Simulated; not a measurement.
# Mn4Y2, PBEsol: a self-consistent calculation at fixed positions

Program: an electronic-structure code (development build), plane waves with its own PAW datasets. The cell is a known structure type with other elements put in, at an estimated volume. It was generated, and needn't be a real material.

## Input

Lengths are in Å, energies in eV and positions fractional. Keys for the starting density, mixing and convergence are left out.

```yaml
crystal:
  lattice:
    - [0.0, 3.77815534, 3.77815534]
    - [3.77815534, 0.0, 3.77815534]
    - [3.77815534, 3.77815534, 0.0]
  atoms:
    - { symbol: Mn, position: [0.625, 0.625, 0.625] }
    - { symbol: Mn, position: [0.125, 0.625, 0.625] }
    - { symbol: Mn, position: [0.625, 0.625, 0.125] }
    - { symbol: Mn, position: [0.625, 0.125, 0.625] }
    - { symbol: "Y", position: [0.0, 0.0, 0.0] }
    - { symbol: "Y", position: [0.25, 0.25, 0.25] }
kpoints:
  mp_grid: { grid: [4, 4, 4], shift: [0.0, 0.0, 0.0] }
magnetization:
  spin_polarized: false
scf:
  occupations: { method: fermi_dirac }
  lower_state_search: "off"
hamiltonian:
  pseudopotentials: { kind: paw }
  xc: pbesol
basis:
  ecutwfc: 420
```

## Result

- Free energy: -23063.2488 eV per cell, -3843.8748 eV per atom (its zero depends on the PAW datasets)
- Energy extrapolated to zero smearing: -23063.0669 eV per cell
- Valence electrons: 82
- k-points at the start of the run: 8
- Spin: not polarised

Electrons near each atom are the smooth valence density's integral over a sphere (radii in Å: Mn 1.40, Y 1.40). The spheres may overlap, only waves up to 11 Å⁻¹ are summed, and the values aren't ionic charges.

| Atom | Electrons |
|---|---|
| Mn 1 | 14.43 |
| Mn 2 | 14.43 |
| Mn 3 | 14.43 |
| Mn 4 | 14.43 |
| Y 5 | 8.98 |
| Y 6 | 8.98 |

Long-wave Fourier components of the smooth valence density, as its integral over the cell times exp(-iG·r), in electrons:

| h k l | d, Å | Re | Im |
|---|---|---|---|
| 0 0 1 | 4.363 | -10.2 | 10.2 |
| 0 1 0 | 4.363 | -10.2 | 10.2 |
| 1 0 0 | 4.363 | -10.2 | 10.2 |
| 1 1 1 | 4.363 | -10.2 | -10.2 |
| 0 1 -1 | 2.672 | 9.03 | 0.00 |
| 1 0 -1 | 2.672 | 9.03 | 0.00 |
| 1 1 2 | 2.672 | 9.03 | 0.00 |
| 1 2 1 | 2.672 | 9.03 | 0.00 |
| 1 -1 0 | 2.672 | 9.03 | 0.00 |
| 2 1 1 | 2.672 | 9.03 | 0.00 |
| 0 1 2 | 2.278 | 15.5 | 15.5 |
| 0 2 1 | 2.278 | 15.5 | 15.5 |
| 1 0 2 | 2.278 | 15.5 | 15.5 |
| 1 1 -1 | 2.278 | 15.5 | -15.5 |

This state isn't known to be the ground state.
